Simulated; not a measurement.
# C2K2, PBE: a self-consistent calculation at fixed positions

Program: an electronic-structure code (development build), plane waves with its own PAW datasets. The cell matches entry 1537192 of the Crystallography Open Database, at 1.035 times its volume per atom.

## Input

Lengths are in Å, energies in eV and positions fractional. Keys for the starting density, mixing and convergence are left out.

```yaml
crystal:
  lattice:
    - [0.0, 4.25867, 0.0]
    - [4.056358, -2.129335, 0.0]
    - [2.762016, 2.129335, -8.01156]
  atoms:
    - { symbol: C, position: [0.5, 0.75, 0.75] }
    - { symbol: C, position: [0.5, 0.25, 0.25] }
    - { symbol: K, position: [0.0, 0.0, 0.0] }
    - { symbol: K, position: [0.0, 0.5, 0.5] }
kpoints:
  mp_grid: { grid: [5, 5, 3], shift: [0.5, 0.0, 0.0] }
magnetization:
  spin_polarized: false
scf:
  occupations: { method: fermi_dirac }
  lower_state_search: "off"
hamiltonian:
  pseudopotentials: { kind: paw }
  xc: pbe
basis:
  ecutwfc: 420
```

## Result

- Free energy: -3565.9630 eV per cell, -891.4907 eV per atom (its zero depends on the PAW datasets)
- Energy extrapolated to zero smearing: -3565.7836 eV per cell
- Valence electrons: 26
- k-points at the start of the run: 38
- Spin: not polarised

Electrons near each atom are the smooth valence density's integral over a sphere (radii in Å: C 1.06, K 1.40). The spheres may overlap, only waves up to 11 Å⁻¹ are summed, and the values aren't ionic charges.

| Atom | Electrons |
|---|---|
| C 1 | 3.03 |
| C 2 | 3.03 |
| K 3 | 7.81 |
| K 4 | 7.81 |

Long-wave Fourier components of the smooth valence density, as its integral over the cell times exp(-iG·r), in electrons:

| h k l | d, Å | Re | Im |
|---|---|---|---|
| 0 0 2 | 4.006 | 6.55 | 0.00 |
| 0 1 1 | 4.004 | 6.55 | 0.00 |
| 1 0 0 | 3.506 | 6.22 | 0.00 |
| 1 -1 1 | 3.506 | 6.22 | 0.00 |
| 1 0 2 | 3.310 | 15.9 | 0.00 |
| 1 -1 -1 | 3.310 | 15.9 | 0.00 |
| 0 1 -1 | 3.089 | 14.9 | 0.00 |
| 0 1 3 | 2.630 | 12.4 | 0.00 |
| 1 0 -2 | 2.259 | 10.0 | 0.00 |
| 1 -1 3 | 2.259 | 10.0 | 0.00 |
| 1 1 1 | 2.258 | 10.0 | 0.00 |
| 1 -2 0 | 2.258 | 9.99 | 0.00 |
| 2 -1 1 | 2.129 | 9.14 | 0.00 |
| 1 0 4 | 2.104 | 4.21 | 0.00 |

This state isn't known to be the ground state.
